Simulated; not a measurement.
# Rb3Cl6ScAl, PBE: a self-consistent calculation at fixed positions

Program: an electronic-structure code (development build), plane waves with its own PAW datasets. The cell is a crystal's, with a point defect. It was generated, and needn't be a real material.

## Input

Lengths are in Å, energies in eV and positions fractional. Keys for the starting density, mixing and convergence are left out.

```yaml
crystal:
  lattice:
    - [0.035886, 5.583903, 5.445811]
    - [5.575424, 0.05086, 5.430836]
    - [5.551686, 5.54519, 0.074598]
  atoms:
    - { symbol: Rb, position: [0.250906, 0.257127, 0.236153] }
    - { symbol: Rb, position: [0.76721, 0.716557, 0.747158] }
    - { symbol: Rb, position: [0.505904, 0.487825, 0.512739] }
    - { symbol: Cl, position: [0.215864, 0.761994, 0.783373] }
    - { symbol: Cl, position: [0.760114, 0.253647, 0.756794] }
    - { symbol: Cl, position: [0.759603, 0.227867, 0.245162] }
    - { symbol: Cl, position: [0.232747, 0.758669, 0.235232] }
    - { symbol: Cl, position: [0.745629, 0.760527, 0.24871] }
    - { symbol: Cl, position: [0.243377, 0.230633, 0.757668] }
    - { symbol: Sc, position: [0.981965, 0.007706, 0.006035] }
    - { symbol: Al, position: [0.435159, 0.88436, 0.552664] }
kpoints:
  mp_grid: { grid: [3, 3, 3], shift: [0.0, 0.5, 0.5] }
magnetization:
  spin_polarized: false
scf:
  occupations: { method: fermi_dirac }
  lower_state_search: "off"
hamiltonian:
  pseudopotentials: { kind: paw }
  xc: pbe
basis:
  ecutwfc: 420
```

## Result

- Free energy: -18966.5344 eV per cell, -1724.2304 eV per atom (its zero depends on the PAW datasets)
- Energy extrapolated to zero smearing: -18966.4352 eV per cell
- Valence electrons: 83
- k-points at the start of the run: 14
- Spin: not polarised

Electrons near each atom are the smooth valence density's integral over a sphere (radii in Å: Rb 1.40, Cl 1.28, Sc 1.40, Al 1.40). The spheres may overlap, only waves up to 11 Å⁻¹ are summed, and the values aren't ionic charges.

| Atom | Electrons |
|---|---|
| Rb 1 | 7.46 |
| Rb 2 | 7.45 |
| Rb 3 | 7.60 |
| Cl 4 | 6.44 |
| Cl 5 | 6.24 |
| Cl 6 | 6.23 |
| Cl 7 | 6.21 |
| Cl 8 | 6.27 |
| Cl 9 | 6.23 |
| Sc 10 | 9.45 |
| Al 11 | 2.57 |

Long-wave Fourier components of the smooth valence density, as its integral over the cell times exp(-iG·r), in electrons:

| h k l | d, Å | Re | Im |
|---|---|---|---|
| 1 1 1 | 6.407 | 7.81 | 1.92 |
| 1 0 0 | 6.351 | 3.52 | 0.71 |
| 0 1 0 | 6.327 | 4.44 | 0.09 |
| 0 0 1 | 6.290 | 3.12 | 0.64 |
| 0 1 1 | 5.545 | 12.6 | -2.79 |
| 1 0 1 | 5.538 | 15.6 | -0.46 |
| 1 1 0 | 5.400 | 12.8 | -0.82 |
| 1 1 2 | 3.923 | 13.7 | 0.69 |
| 1 -1 0 | 3.915 | 13.3 | -1.48 |
| 2 1 1 | 3.898 | 14.0 | -0.30 |
| 1 2 1 | 3.890 | 14.6 | 1.48 |
| 1 0 -1 | 3.848 | 15.6 | -1.05 |
| 0 1 -1 | 3.835 | 13.4 | 1.45 |
| 2 1 2 | 3.353 | 1.65 | 1.85 |

This state isn't known to be the ground state.
